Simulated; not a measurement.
# Fe6Rb2Te6, a composed functional: a self-consistent calculation at fixed positions

Program: an electronic-structure code (development build), plane waves with its own PAW datasets. The cell is a known structure type with other elements put in, at an estimated volume. It was generated, and needn't be a real material.

## Input

Lengths are in Å, energies in eV and positions fractional. Keys for the starting density, mixing and convergence are left out.

```yaml
crystal:
  lattice:
    - [9.69522, 0.0, 0.0]
    - [-4.84761, 8.396309, 0.0]
    - [0.0, 0.0, 4.378921]
  atoms:
    - { symbol: Fe, position: [0.1701, 0.1493, 0.25] }
    - { symbol: Fe, position: [0.0208, 0.1701, 0.75] }
    - { symbol: Fe, position: [0.8507, 0.0208, 0.25] }
    - { symbol: Fe, position: [0.8299, 0.8507, 0.75] }
    - { symbol: Fe, position: [0.9792, 0.8299, 0.25] }
    - { symbol: Fe, position: [0.1493, 0.9792, 0.75] }
    - { symbol: Rb, position: [0.6667, 0.3333, 0.25] }
    - { symbol: Rb, position: [0.3334, 0.6667, 0.75] }
    - { symbol: Te, position: [0.0462, 0.357, 0.25] }
    - { symbol: Te, position: [0.6892, 0.0462, 0.75] }
    - { symbol: Te, position: [0.643, 0.6892, 0.25] }
    - { symbol: Te, position: [0.9538, 0.643, 0.75] }
    - { symbol: Te, position: [0.3108, 0.9538, 0.25] }
    - { symbol: Te, position: [0.357, 0.3108, 0.75] }
kpoints:
  mp_grid: { grid: [2, 2, 4], shift: [0.0, 0.0, 0.0] }
magnetization:
  spin_polarized: false
scf:
  occupations: { method: fermi_dirac, width: 0.0397 }
  lower_state_search: "off"
hamiltonian:
  pseudopotentials: { kind: paw }
  xc:
    exchange: { pbe: { weight: 1.0, kappa: 1.247, mu: 0.2307 } }
    correlation: lda
basis:
  ecutwfc: 420
```

## Result

- Free energy: -76075.3994 eV per cell, -5433.9571 eV per atom (its zero depends on the PAW datasets)
- Energy extrapolated to zero smearing: -76075.3101 eV per cell
- Valence electrons: 210
- k-points at the start of the run: 12
- Spin: not polarised

Electrons near each atom are the smooth valence density's integral over a sphere (radii in Å: Fe 1.40, Rb 1.40, Te 1.40). The spheres may overlap, only waves up to 11 Å⁻¹ are summed, and the values aren't ionic charges.

| Atom | Electrons |
|---|---|
| Fe 1 | 15.51 |
| Fe 2 | 15.51 |
| Fe 3 | 15.51 |
| Fe 4 | 15.51 |
| Fe 5 | 15.51 |
| Fe 6 | 15.51 |
| Rb 7 | 7.51 |
| Rb 8 | 7.51 |
| Te 9 | 14.15 |
| Te 10 | 14.15 |
| Te 11 | 14.15 |
| Te 12 | 14.15 |
| Te 13 | 14.15 |
| Te 14 | 14.15 |

Long-wave Fourier components of the smooth valence density, as its integral over the cell times exp(-iG·r), in electrons:

| h k l | d, Å | Re | Im |
|---|---|---|---|
| 0 1 0 | 8.396 | 53.9 | 0.00 |
| 1 0 0 | 8.396 | 53.9 | 0.00 |
| 1 -1 0 | 8.396 | 53.9 | 0.00 |
| 1 1 0 | 4.848 | -5.56 | 0.00 |
| 1 -2 0 | 4.848 | -5.56 | 0.00 |
| 2 -1 0 | 4.848 | -5.56 | -0.01 |
| 0 2 0 | 4.198 | -4.92 | 0.00 |
| 2 0 0 | 4.198 | -4.91 | 0.00 |
| 2 -2 0 | 4.198 | -4.91 | 0.00 |
| 0 1 1 | 3.883 | -1.19 | 0.00 |
| 0 1 -1 | 3.883 | 1.19 | 0.00 |
| 1 0 1 | 3.883 | 1.19 | 0.00 |
| 1 0 -1 | 3.883 | -1.19 | 0.00 |
| 1 -1 1 | 3.883 | -1.19 | 0.00 |

This state isn't known to be the ground state.
